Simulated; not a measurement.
# Se4Na6Au2, r2SCAN: a self-consistent calculation at fixed positions

Program: an electronic-structure code (development build), plane waves with its own PAW datasets. The cell is a known structure type with other elements put in, at an estimated volume. It was generated, and needn't be a real material.

## Input

Lengths are in Å, energies in eV and positions fractional. Keys for the starting density, mixing and convergence are left out.

```yaml
crystal:
  lattice:
    - [3.9143, 2.259921, 5.707216]
    - [-3.9143, 2.259921, 5.707216]
    - [0.0, -4.519843, 5.707216]
  atoms:
    - { symbol: Se, position: [0.138, 0.138, 0.138] }
    - { symbol: Se, position: [0.362, 0.362, 0.362] }
    - { symbol: Se, position: [0.862, 0.862, 0.862] }
    - { symbol: Se, position: [0.638, 0.638, 0.638] }
    - { symbol: Na, position: [0.97, 0.53, 0.25] }
    - { symbol: Na, position: [0.25, 0.97, 0.53] }
    - { symbol: Na, position: [0.53, 0.25, 0.97] }
    - { symbol: Na, position: [0.03, 0.47, 0.75] }
    - { symbol: Na, position: [0.75, 0.03, 0.47] }
    - { symbol: Na, position: [0.47, 0.75, 0.03] }
    - { symbol: Au, position: [0.0, 0.0, 0.0] }
    - { symbol: Au, position: [0.5, 0.5, 0.5] }
kpoints:
  mp_grid: { grid: [3, 3, 3], shift: [0.0, 0.0, 0.0] }
magnetization:
  spin_polarized: false
scf:
  occupations: { method: fermi_dirac, width: 0.1346 }
  lower_state_search: "off"
hamiltonian:
  pseudopotentials: { kind: paw }
  xc: r2scan
basis:
  ecutwfc: 500
```

## Result

- Free energy: -57183.4817 eV per cell, -4765.2901 eV per atom (its zero depends on the PAW datasets)
- Energy extrapolated to zero smearing: -57183.4817 eV per cell
- Valence electrons: 156
- k-points at the start of the run: 6
- Spin: not polarised

Electrons near each atom are the smooth valence density's integral over a sphere (radii in Å: Se 1.40, Na 1.40, Au 1.40). The spheres may overlap, only waves up to 11 Å⁻¹ are summed, and the values aren't ionic charges.

| Atom | Electrons |
|---|---|
| Se 1 | 15.19 |
| Se 2 | 15.19 |
| Se 3 | 15.19 |
| Se 4 | 15.19 |
| Na 5 | 8.25 |
| Na 6 | 8.25 |
| Na 7 | 8.25 |
| Na 8 | 8.25 |
| Na 9 | 8.25 |
| Na 10 | 8.25 |
| Au 11 | 18.00 |
| Au 12 | 18.00 |

Long-wave Fourier components of the smooth valence density, as the integral over the cell of the density times exp(-iG·r), in electrons:

| h k l | d, Å | Re | Im |
|---|---|---|---|
| 0 1 1 | 5.315 | 13.2 | 0.00 |
| 1 0 1 | 5.315 | 13.2 | 0.00 |
| 1 1 0 | 5.315 | 13.2 | 0.00 |
| 0 1 -1 | 3.914 | 59.9 | 0.00 |
| 1 0 -1 | 3.914 | 59.9 | 0.00 |
| 1 -1 0 | 3.914 | 59.9 | 0.00 |
| 2 1 1 | 3.619 | -10.5 | 0.00 |
| 1 1 2 | 3.619 | -10.5 | 0.00 |
| 1 2 1 | 3.619 | -10.5 | 0.00 |
| 1 0 2 | 3.228 | -31.9 | 0.00 |
| 2 1 0 | 3.228 | -31.9 | 0.00 |
| 0 1 2 | 3.228 | 31.9 | 0.00 |
| 0 2 1 | 3.228 | -31.9 | 0.00 |
| 1 2 0 | 3.228 | 31.9 | 0.00 |

This state isn't known to be the ground state.
